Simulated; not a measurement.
# Mg3Tl3Tm3, PBE: a self-consistent calculation at fixed positions

Program: an electronic-structure code (development build), plane waves with its own PAW datasets. The cell is a slab in vacuum. It was generated, and needn't be a real material.

## Input

Lengths are in Å, energies in eV and positions fractional. Keys for the starting density, mixing and convergence are left out.

```yaml
crystal:
  lattice:
    - [4.648577, 0.0, 0.0]
    - [0.087203, 7.58903, 0.0]
    - [0.0, 0.0, 18.155708]
  atoms:
    - { symbol: Mg, position: [0.489732, 0.33502, 0.309705] }
    - { symbol: Mg, position: [0.483594, 0.80603, 0.123738] }
    - { symbol: Mg, position: [0.463504, 0.156545, 0.028132] }
    - { symbol: Tl, position: [0.036611, 0.939794, 0.037139] }
    - { symbol: Tl, position: [0.510466, 0.956801, 0.297773] }
    - { symbol: Tl, position: [0.46011, 0.439084, 0.164018] }
    - { symbol: Tm, position: [0.975704, 0.187071, 0.192295] }
    - { symbol: Tm, position: [0.991458, 0.658313, 0.259011] }
    - { symbol: Tm, position: [0.003154, 0.489187, 0.047308] }
kpoints:
  mp_grid: { grid: [4, 3, 1], shift: [0.5, 0.0, 0.0] }
magnetization:
  spin_polarized: false
scf:
  occupations: { method: fermi_dirac }
  lower_state_search: "off"
hamiltonian:
  pseudopotentials: { kind: paw }
  xc: pbe
basis:
  ecutwfc: 420
```

## Result

- Free energy: -78836.6892 eV per cell, -8759.6321 eV per atom (its zero depends on the PAW datasets)
- Energy extrapolated to zero smearing: -78836.0553 eV per cell
- Valence electrons: 138
- k-points at the start of the run: 6
- Spin: not polarised

Electrons near each atom are the smooth valence density's integral over a sphere (radii in Å: Mg 1.40, Tl 1.40, Tm 1.40). The spheres may overlap, only waves up to 11 Å⁻¹ are summed, and the values aren't ionic charges.

| Atom | Electrons |
|---|---|
| Mg 1 | 8.86 |
| Mg 2 | 8.88 |
| Mg 3 | 8.91 |
| Tl 4 | 11.38 |
| Tl 5 | 11.28 |
| Tl 6 | 11.54 |
| Tm 7 | 20.84 |
| Tm 8 | 20.78 |
| Tm 9 | 20.81 |

Long-wave Fourier components of the smooth valence density, as its integral over the cell times exp(-iG·r), in electrons:

| h k l | d, Å | Re | Im |
|---|---|---|---|
| 0 0 1 | 18.156 | 56.7 | -94.4 |
| 0 0 2 | 9.078 | -22.7 | -39.8 |
| 0 1 0 | 7.589 | -9.66 | -7.16 |
| 0 1 1 | 7.002 | -9.33 | 0.72 |
| 0 1 -1 | 7.002 | -2.50 | -14.1 |
| 0 0 3 | 6.052 | 13.5 | 5.70 |
| 0 1 2 | 5.822 | -6.04 | 5.41 |
| 0 1 -2 | 5.822 | 9.18 | -9.59 |
| 0 1 3 | 4.732 | -1.21 | 10.4 |
| 0 1 -3 | 4.732 | 4.55 | 5.97 |
| 1 0 0 | 4.648 | 22.5 | -3.78 |
| 0 0 4 | 4.539 | 30.2 | -25.7 |
| 1 0 1 | 4.503 | 20.1 | -17.2 |
| 1 0 -1 | 4.503 | 19.7 | 6.73 |

This state isn't known to be the ground state.
